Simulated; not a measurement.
# Sm4As4, revPBE: a self-consistent calculation at fixed positions

Program: an electronic-structure code (development build), plane waves with its own PAW datasets. The cell is strained, with displaced atoms. It was generated, and needn't be a real material.

## Input

Lengths are in Å, energies in eV and positions fractional. Keys for the starting density, mixing and convergence are left out.

```yaml
crystal:
  lattice:
    - [0.03839, 0.006405, 5.934629]
    - [5.930777, -0.009963, 0.03839]
    - [2.974621, 6.008761, 2.992915]
  atoms:
    - { symbol: Sm, position: [0.948909, 0.886247, 0.050676] }
    - { symbol: Sm, position: [0.518495, 0.523195, 0.977449] }
    - { symbol: Sm, position: [0.693696, 0.264116, 0.514896] }
    - { symbol: Sm, position: [0.252839, 0.768236, 0.491452] }
    - { symbol: As, position: [0.265965, 0.21843, 0.477855] }
    - { symbol: As, position: [0.757359, 0.811967, 0.454808] }
    - { symbol: As, position: [0.552944, 0.069178, 0.952581] }
    - { symbol: As, position: [0.961111, 0.483701, 0.015729] }
kpoints:
  mp_grid: { grid: [4, 4, 3], shift: [0.5, 0.5, 0.0] }
magnetization:
  spin_polarized: false
scf:
  occupations: { method: fermi_dirac }
  lower_state_search: "off"
hamiltonian:
  pseudopotentials: { kind: paw }
  xc: revpbe
basis:
  ecutwfc: 420
```

## Result

- Free energy: -52439.5789 eV per cell, -6554.9474 eV per atom (its zero depends on the PAW datasets)
- Energy extrapolated to zero smearing: -52438.0510 eV per cell
- Valence electrons: 124
- k-points at the start of the run: 24
- Spin: not polarised

Electrons near each atom are the smooth valence density's integral over a sphere (radii in Å: Sm 1.40, As 1.40). The spheres may overlap, only waves up to 11 Å⁻¹ are summed, and the values aren't ionic charges.

| Atom | Electrons |
|---|---|
| Sm 1 | 13.89 |
| Sm 2 | 13.71 |
| Sm 3 | 13.78 |
| Sm 4 | 13.71 |
| As 5 | 14.19 |
| As 6 | 14.30 |
| As 7 | 14.22 |
| As 8 | 14.28 |

Long-wave Fourier components of the smooth valence density, as its integral over the cell times exp(-iG·r), in electrons:

| h k l | d, Å | Re | Im |
|---|---|---|---|
| 0 0 1 | 6.011 | -0.71 | -4.81 |
| 1 0 1 | 5.326 | 5.33 | 2.88 |
| 0 1 0 | 5.325 | 3.84 | 2.52 |
| 1 0 0 | 5.317 | -5.58 | 12.3 |
| 0 1 1 | 5.311 | -5.32 | 2.32 |
| 1 1 1 | 4.222 | -1.48 | 8.65 |
| 1 -1 0 | 4.168 | -0.75 | -12.4 |
| 1 1 0 | 3.456 | -5.81 | 14.7 |
| 1 1 2 | 3.454 | -4.64 | -0.74 |
| 1 -1 1 | 3.431 | -5.12 | -9.47 |
| 1 -1 -1 | 3.419 | -4.89 | 7.13 |
| 0 1 -1 | 3.325 | -15.9 | 3.93 |
| 1 0 2 | 3.324 | -4.18 | -8.24 |
| 1 0 -1 | 3.317 | 3.77 | 19.3 |

This state isn't known to be the ground state.
